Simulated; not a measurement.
# O3PbTi, B3LYP: a self-consistent calculation at fixed positions

Program: an electronic-structure code (development build), plane waves with its own PAW datasets. The cell is strained, with displaced atoms. It was generated, and needn't be a real material.

## Input

Lengths are in Å, energies in eV and positions fractional. Keys for the starting density, mixing and convergence are left out.

```yaml
crystal:
  lattice:
    - [3.97893299, 0.01919891, -0.0210393]
    - [0.01919891, 3.96623642, 0.02754691]
    - [-0.02228369, 0.0291762, 4.14575163]
  atoms:
    - { symbol: O, position: [0.49611668, 0.00545677, 0.6240075], spin: 0.0 }
    - { symbol: O, position: [0.00428215, 0.48828909, 0.60848995], spin: 0.0 }
    - { symbol: O, position: [0.47862973, 0.48777194, 0.12931144], spin: 0.0 }
    - { symbol: Pb, position: [0.98060803, 0.02250732, 0.00615447], spin: 0.0 }
    - { symbol: Ti, position: [0.51510957, 0.5034901, 0.53070191], spin: 1.0 }
kpoints:
  mp_grid: { grid: [3, 3, 3], shift: [0, 0, 0] }
magnetization:
  spin_polarized: true
scf:
  occupations: { method: fermi_dirac }
hamiltonian:
  pseudopotentials: { kind: paw }
  xc: b3lyp
basis:
  ecutwfc: 420
```

## Result

The hybrid ran on the mesh above. Its free energy and density were then corrected to a 5×5×4 mesh, by adding the change that a BLYP run showed between the two meshes.

- Free energy: -16139.1921 eV per cell, -3227.8384 eV per atom (its zero depends on the PAW datasets)
- Valence electrons: 44
- k-points at the start of the run: 14
- Spin: collinear, with every site's spin moment under 0.01 μB

Electrons near each atom are the smooth valence density's integral over a sphere (radii in Å: O 0.95, Pb 1.40, Ti 1.40). The spheres may overlap, only waves up to 11 Å⁻¹ are summed, and the values aren't ionic charges.

| Atom | Electrons |
|---|---|
| O 1 | 5.73 |
| O 2 | 5.73 |
| O 3 | 5.80 |
| Pb 4 | 11.79 |
| Ti 5 | 12.11 |

Long-wave Fourier components of the smooth valence density, as the integral over the cell of the density times exp(-iG·r), in electrons:

| h k l | d, Å | Re | Im |
|---|---|---|---|
| 0 0 1 | 4.145 | -3.22 | 4.45 |
| 1 0 0 | 3.979 | -4.31 | 0.99 |
| 0 1 0 | 3.966 | -4.39 | -2.08 |
| 1 0 -1 | 2.886 | 10.9 | -1.28 |
| 0 1 1 | 2.886 | 11.1 | 0.93 |
| 1 0 1 | 2.855 | 10.1 | 1.23 |
| 0 1 -1 | 2.846 | 11.0 | -2.90 |
| 1 1 0 | 2.823 | 9.25 | -0.17 |
| 1 -1 0 | 2.795 | 9.06 | 1.71 |
| 1 -1 -1 | 2.337 | 7.54 | 8.65 |
| 1 1 1 | 2.336 | 8.71 | -5.57 |
| 1 1 -1 | 2.330 | 7.12 | 7.94 |
| 1 -1 1 | 2.299 | 7.79 | -4.85 |
| 0 0 2 | 2.073 | 9.63 | -11.8 |

This state isn't known to be the ground state. A hybrid can settle in a wrong state on a partly filled d or f shell, so these values are doubtful.
